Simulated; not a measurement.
# SbCr3O, PBEsol with spin-orbit coupling: a self-consistent calculation at fixed positions

Program: an electronic-structure code (development build), plane waves with its own PAW datasets. The cell is a known structure type with other elements put in, then strained and with its atoms displaced. It was generated, and needn't be a real material.

## Input

Lengths are in Å, energies in eV and positions fractional. Keys for the starting density, mixing and convergence are left out.

```yaml
crystal:
  lattice:
    - [4.426038, -0.008517, 0.016784]
    - [-0.008517, 4.419665, 0.035356]
    - [0.016784, 0.035356, 4.346342]
  atoms:
    - { symbol: Sb, position: [0.502022, 0.503106, 0.491457] }
    - { symbol: Cr, position: [0.508421, 0.018225, 0.966131], spin: 3, spin_axis: [0.99573, 0.00759, 0.09203] }
    - { symbol: Cr, position: [0.0141, 0.506401, 0.039048], spin: 3, spin_axis: [0.99573, 0.00759, 0.09203] }
    - { symbol: Cr, position: [0.003499, 0.97776, 0.467675], spin: 3, spin_axis: [0.99573, 0.00759, 0.09203] }
    - { symbol: O, position: [0.981431, 0.96603, 0.028893] }
kpoints:
  mp_grid: { grid: [4, 4, 4], shift: [0.5, 0.0, 0.5] }
magnetization:
  noncollinear: true
  spin_orbit: true
scf:
  occupations: { method: fermi_dirac }
hamiltonian:
  pseudopotentials: { kind: paw_fr }
  xc: pbesol
basis:
  ecutwfc: 420
```

## Result

- Free energy: -17016.8882 eV per cell, -3403.3776 eV per atom (its zero depends on the PAW datasets)
- Energy extrapolated to zero smearing: -17016.8358 eV per cell
- Valence electrons: 63
- k-points at the start of the run: 64
- Spin: spinor wavefunctions
- Total spin moment of the cell: about (-0.1, 0.5, 0.3) μB

Electrons near each atom are the smooth valence density's integral over a sphere (radii in Å: Sb 1.40, Cr 1.40, O 0.95). The spheres may overlap, only waves up to 11 Å⁻¹ are summed, and the values aren't ionic charges. The spin moments are the program's own, under a smooth weight round each atom that overlaps its neighbours', so an atom can show some of a neighbour's spin and they needn't add up to the total.

| Atom | Electrons | Spin moment (x, y, z), μB |
|---|---|---|
| Sb 1 | 13.12 | 0.00, 0.00, -0.01 |
| Cr 2 | 13.02 | -0.14, 2.10, 2.35 |
| Cr 3 | 13.11 | -1.13, 1.04, -2.67 |
| Cr 4 | 13.25 | 1.16, -2.72, 0.55 |
| O 5 | 5.67 | 0.02, -0.06, 0.00 |

Long-wave Fourier components of the smooth valence density, as its integral over the cell times exp(-iG·r), in electrons:

| h k l | d, Å | Re | Im |
|---|---|---|---|
| 1 0 0 | 4.426 | 5.01 | 0.09 |
| 0 1 0 | 4.419 | 4.78 | 2.07 |
| 0 0 1 | 4.346 | 4.64 | -4.22 |
| 1 -1 0 | 3.133 | 3.89 | -2.07 |
| 0 1 1 | 3.124 | 4.92 | 0.88 |
| 1 1 0 | 3.121 | 3.89 | 5.19 |
| 1 0 1 | 3.113 | 3.71 | -6.39 |
| 1 0 -1 | 3.089 | 4.21 | 6.92 |
| 0 1 -1 | 3.074 | 3.28 | -3.35 |
| 1 1 1 | 2.555 | -27.8 | 0.47 |
| 1 -1 -1 | 2.549 | -27.9 | 3.30 |
| 1 -1 1 | 2.534 | -28.0 | -1.74 |
| 1 1 -1 | 2.515 | -28.2 | 5.40 |
| 2 0 0 | 2.213 | 31.9 | -1.80 |

This state isn't known to be the ground state.
